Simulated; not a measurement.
# PbRh, a composed functional: a self-consistent calculation at fixed positions

Program: an electronic-structure code (development build), plane waves with its own PAW datasets. The cell is a known structure type with other elements put in, then strained and with its atoms displaced. It was generated, and needn't be a real material.

## Input

Lengths are in Å, energies in eV and positions fractional. Keys for the starting density, mixing and convergence are left out.

```yaml
crystal:
  lattice:
    - [3.279729, -0.044141, -0.009899]
    - [-0.044141, 3.314456, -0.167914]
    - [-0.009899, -0.167914, 3.372509]
  atoms:
    - { symbol: Pb, position: [0.498565, 0.476055, 0.475509] }
    - { symbol: Rh, position: [0.016572, 0.991934, 0.015167] }
kpoints:
  mp_grid: { grid: [4, 4, 4], shift: [0, 0, 0] }
magnetization:
  spin_polarized: false
scf:
  occupations: { method: cold, width: 0.0103 }
hamiltonian:
  pseudopotentials: { kind: paw }
  xc: { exchange: pbe, correlation: pbe, exx: { coeff: 0.384 } }
basis:
  ecutwfc: 420
```

## Result

The hybrid ran on the mesh above. Its free energy and density were then corrected to a 6×5×5 mesh, by adding the change that a PBE run showed between the two meshes.

- Free energy: -18312.4750 eV per cell, -9156.2375 eV per atom (its zero depends on the PAW datasets)
- Valence electrons: 31
- k-points at the start of the run: 36
- Spin: not polarised

Electrons near each atom are the smooth valence density's integral over a sphere (radii in Å: Pb 1.40, Rh 1.40). The spheres may overlap, only waves up to 11 Å⁻¹ are summed, and the values aren't ionic charges.

| Atom | Electrons |
|---|---|
| Pb 1 | 12.14 |
| Rh 2 | 16.38 |

Long-wave Fourier components of the smooth valence density, as its integral over the cell times exp(-iG·r), in electrons:

| h k l | d, Å | Re | Im |
|---|---|---|---|
| 0 0 1 | 3.360 | 3.53 | -2.42 |
| 0 1 0 | 3.301 | 3.54 | -0.65 |
| 1 0 0 | 3.279 | 3.38 | -1.29 |
| 0 1 -1 | 2.482 | 14.9 | 1.29 |
| 1 -1 0 | 2.359 | 13.8 | -2.08 |
| 1 0 -1 | 2.356 | 13.9 | -0.86 |
| 1 0 1 | 2.337 | 13.6 | -0.79 |
| 1 1 0 | 2.295 | 13.4 | 0.40 |
| 0 1 1 | 2.245 | 12.8 | 1.17 |
| 1 -1 1 | 1.993 | 2.16 | -1.71 |
| 1 1 -1 | 1.965 | 2.33 | 0.24 |
| 1 -1 -1 | 1.873 | 2.35 | 0.76 |
| 1 1 1 | 1.832 | 2.25 | -1.97 |
| 0 0 2 | 1.680 | 7.72 | -0.02 |

This state isn't known to be the ground state.
